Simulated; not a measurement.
# Rh5B4Eu2, PBE: a self-consistent calculation at fixed positions

Program: an electronic-structure code (development build), plane waves with its own PAW datasets. The cell is strained, with displaced atoms. It was generated, and needn't be a real material.

## Input

Lengths are in Å, energies in eV and positions fractional. Keys for the starting density, mixing and convergence are left out.

```yaml
crystal:
  lattice:
    - [-5.462667, -0.049284, 0.04364]
    - [2.686689, -0.07918, 5.563556]
    - [2.775817, 4.889764, -0.113419]
  atoms:
    - { symbol: Rh, position: [0.478686, 0.968223, 0.978583] }
    - { symbol: B, position: [0.501551, 0.262499, 0.686686] }
    - { symbol: B, position: [0.801115, 0.278272, 0.303758] }
    - { symbol: B, position: [0.516543, 0.759511, 0.301601] }
    - { symbol: B, position: [0.261754, 0.727266, 0.716843] }
    - { symbol: Rh, position: [0.265936, 0.52134, 0.517109] }
    - { symbol: Rh, position: [0.747029, 0.515085, 0.494132] }
    - { symbol: Eu, position: [0.159763, 0.278395, 0.014487] }
    - { symbol: Eu, position: [0.82176, 0.695179, 0.010993] }
    - { symbol: Rh, position: [0.959615, 0.987746, 0.486875] }
    - { symbol: Rh, position: [0.534888, 0.010163, 0.539104] }
kpoints:
  mp_grid: { grid: [4, 3, 4], shift: [0.0, 0.5, 0.5] }
magnetization:
  spin_polarized: false
scf:
  occupations: { method: fermi_dirac }
  lower_state_search: "off"
hamiltonian:
  pseudopotentials: { kind: paw }
  xc: pbe
basis:
  ecutwfc: 420
```

## Result

- Free energy: -50163.1317 eV per cell, -4560.2847 eV per atom (its zero depends on the PAW datasets)
- Energy extrapolated to zero smearing: -50162.2966 eV per cell
- Valence electrons: 131
- k-points at the start of the run: 24
- Spin: not polarised

Electrons near each atom are the smooth valence density's integral over a sphere (radii in Å: Rh 1.40, B 1.15, Eu 1.40). The spheres may overlap, only waves up to 11 Å⁻¹ are summed, and the values aren't ionic charges.

| Atom | Electrons |
|---|---|
| Rh 1 | 16.96 |
| B 2 | 3.01 |
| B 3 | 2.90 |
| B 4 | 3.30 |
| B 5 | 3.66 |
| Rh 6 | 16.92 |
| Rh 7 | 16.74 |
| Eu 8 | 14.81 |
| Eu 9 | 14.91 |
| Rh 10 | 16.63 |
| Rh 11 | 16.75 |

Long-wave Fourier components of the smooth valence density, as its integral over the cell times exp(-iG·r), in electrons:

| h k l | d, Å | Re | Im |
|---|---|---|---|
| 0 1 0 | 5.582 | 6.55 | 5.93 |
| 0 0 1 | 4.862 | -18.2 | 3.08 |
| 1 0 -1 | 4.460 | -4.17 | 0.22 |
| 1 -1 0 | 4.360 | 1.73 | 5.76 |
| 1 -1 -1 | 4.358 | 2.76 | 3.71 |
| 1 0 0 | 4.345 | -6.53 | 5.47 |
| 0 1 -1 | 3.736 | 7.19 | -3.73 |
| 0 1 1 | 3.600 | 6.01 | 2.35 |
| 1 1 -1 | 2.987 | -25.8 | -9.71 |
| 1 -2 0 | 2.930 | -23.4 | 6.66 |
| 1 1 0 | 2.917 | -23.9 | -0.48 |
| 1 -2 -1 | 2.896 | -25.3 | 5.51 |
| 0 2 0 | 2.791 | 28.5 | -2.51 |
| 1 0 -2 | 2.751 | 3.59 | 1.25 |

This state isn't known to be the ground state.
